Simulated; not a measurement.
# Pd2La2Sb4, PBE: a self-consistent calculation at fixed positions

Program: an electronic-structure code (development build), plane waves with its own PAW datasets. The cell is a known structure type with other elements put in, then strained and with its atoms displaced. It was generated, and needn't be a real material.

## Input

Lengths are in Å, energies in eV and positions fractional. Keys for the starting density, mixing and convergence are left out.

```yaml
crystal:
  lattice:
    - [4.35166, 0.061118, -0.007698]
    - [0.061118, 4.248266, -0.01586]
    - [-0.01905, -0.039247, 10.518535]
  atoms:
    - { symbol: Pd, position: [0.692212, 0.25651, 0.996021] }
    - { symbol: Pd, position: [0.226072, 0.784365, 0.988352] }
    - { symbol: La, position: [0.190606, 0.249528, 0.780766] }
    - { symbol: La, position: [0.79147, 0.767575, 0.238696] }
    - { symbol: Sb, position: [0.259844, 0.249901, 0.333163] }
    - { symbol: Sb, position: [0.729744, 0.699937, 0.681584] }
    - { symbol: Sb, position: [0.744318, 0.273102, 0.502993] }
    - { symbol: Sb, position: [0.264184, 0.798572, 0.510557] }
kpoints:
  mp_grid: { grid: [4, 4, 2], shift: [0.0, 0.5, 0.5] }
magnetization:
  spin_polarized: false
scf:
  occupations: { method: fermi_dirac, width: 0.0649 }
  lower_state_search: "off"
hamiltonian:
  pseudopotentials: { kind: paw }
  xc: pbe
basis:
  ecutwfc: 420
```

## Result

- Free energy: -52382.3909 eV per cell, -6547.7989 eV per atom (its zero depends on the PAW datasets)
- Energy extrapolated to zero smearing: -52382.3586 eV per cell
- Valence electrons: 118
- k-points at the start of the run: 16
- Spin: not polarised

Electrons near each atom are the smooth valence density's integral over a sphere (radii in Å: Pd 1.40, La 1.40, Sb 1.40). The spheres may overlap, only waves up to 11 Å⁻¹ are summed, and the values aren't ionic charges.

| Atom | Electrons |
|---|---|
| Pd 1 | 17.07 |
| Pd 2 | 17.09 |
| La 3 | 8.31 |
| La 4 | 8.25 |
| Sb 5 | 13.42 |
| Sb 6 | 13.43 |
| Sb 7 | 13.41 |
| Sb 8 | 13.38 |

Long-wave Fourier components of the smooth valence density, as its integral over the cell times exp(-iG·r), in electrons:

| h k l | d, Å | Re | Im |
|---|---|---|---|
| 0 0 1 | 10.518 | -4.13 | 3.36 |
| 0 0 2 | 5.259 | 26.5 | 4.10 |
| 1 0 0 | 4.350 | -2.46 | -0.61 |
| 0 1 0 | 4.247 | 1.48 | -1.35 |
| 1 0 -1 | 4.025 | 6.75 | -0.42 |
| 1 0 1 | 4.015 | -6.97 | -0.62 |
| 0 1 -1 | 3.948 | 10.4 | 3.72 |
| 0 1 1 | 3.928 | -6.10 | -2.83 |
| 0 0 3 | 3.506 | 21.9 | 4.32 |
| 1 0 -2 | 3.358 | -23.8 | -3.36 |
| 1 0 2 | 3.346 | 12.7 | -1.22 |
| 0 1 -2 | 3.316 | -12.1 | -4.39 |
| 0 1 2 | 3.292 | 22.2 | 0.03 |
| 1 1 0 | 3.083 | 15.5 | -4.88 |

This state isn't known to be the ground state.
